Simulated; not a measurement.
# Hg2O7N2F2, r2SCAN: a self-consistent calculation at fixed positions

Program: an electronic-structure code (development build), plane waves with its own PAW datasets. The cell is a known structure type with other elements put in, at an estimated volume. It was generated, and needn't be a real material.

## Input

Lengths are in Å, energies in eV and positions fractional. Keys for the starting density, mixing and convergence are left out.

```yaml
crystal:
  lattice:
    - [-5.133362, 0.0, 0.0]
    - [0.0, 0.0, 4.87284]
    - [0.0, 7.474483, 2.43642]
  atoms:
    - { symbol: Hg, position: [0.0, 0.11948, 0.75804] }
    - { symbol: Hg, position: [0.0, 0.87752, 0.24196] }
    - { symbol: O, position: [0.5, 0.2883, 0.7654] }
    - { symbol: O, position: [0.5, 0.0537, 0.2346] }
    - { symbol: O, position: [0.2881, 0.6774, 0.6252] }
    - { symbol: O, position: [0.7119, 0.3026, 0.3748] }
    - { symbol: O, position: [0.7119, 0.6774, 0.6252] }
    - { symbol: O, position: [0.2881, 0.3026, 0.3748] }
    - { symbol: "N", position: [0.5, 0.5503, 0.6754] }
    - { symbol: "N", position: [0.5, 0.2257, 0.3246] }
    - { symbol: F, position: [0.746, 0.768, 0.0] }
    - { symbol: F, position: [0.254, 0.768, 0.0] }
    - { symbol: O, position: [0.0, 0.282, 0.0] }
kpoints:
  mp_grid: { grid: [4, 4, 3], shift: [0.0, 0.0, 0.5] }
magnetization:
  spin_polarized: false
scf:
  occupations: { method: cold, width: 0.0131 }
  lower_state_search: "off"
hamiltonian:
  pseudopotentials: { kind: paw }
  xc: r2scan
basis:
  ecutwfc: 500
```

## Result

- Free energy: -34001.7688 eV per cell, -2615.5207 eV per atom (its zero depends on the PAW datasets)
- Energy extrapolated to zero smearing: -34001.7687 eV per cell
- Valence electrons: 106
- k-points at the start of the run: 21
- Spin: not polarised

Electrons near each atom are the smooth valence density's integral over a sphere (radii in Å: Hg 1.40, O 0.95, N 1.02, F 0.96). The spheres may overlap, only waves up to 11 Å⁻¹ are summed, and the values aren't ionic charges.

| Atom | Electrons |
|---|---|
| Hg 1 | 18.15 |
| Hg 2 | 18.15 |
| O 3 | 5.92 |
| O 4 | 5.92 |
| O 5 | 5.95 |
| O 6 | 5.95 |
| O 7 | 5.95 |
| O 8 | 5.95 |
| N 9 | 6.71 |
| N 10 | 6.71 |
| F 11 | 6.53 |
| F 12 | 6.53 |
| O 13 | 5.26 |

Long-wave Fourier components of the smooth valence density, as its integral over the cell times exp(-iG·r), in electrons:

| h k l | d, Å | Re | Im |
|---|---|---|---|
| 0 0 1 | 7.474 | 2.19 | 0.00 |
| 1 0 0 | 5.133 | 14.1 | 0.00 |
| 0 1 0 | 4.633 | 16.0 | -2.30 |
| 0 1 1 | 4.633 | 16.0 | -2.30 |
| 1 0 1 | 4.231 | 12.1 | 0.00 |
| 1 0 -1 | 4.231 | 12.1 | 0.00 |
| 0 0 2 | 3.737 | -25.4 | 0.00 |
| 0 1 2 | 3.484 | 2.22 | 17.2 |
| 0 1 -1 | 3.484 | 2.22 | 17.2 |
| 1 1 0 | 3.439 | 19.8 | 3.68 |
| 1 1 1 | 3.439 | 19.8 | 3.68 |
| 1 -1 0 | 3.439 | 19.8 | -3.68 |
| 1 -1 -1 | 3.439 | 19.8 | -3.68 |
| 1 0 2 | 3.021 | -8.98 | 0.00 |

This state isn't known to be the ground state.
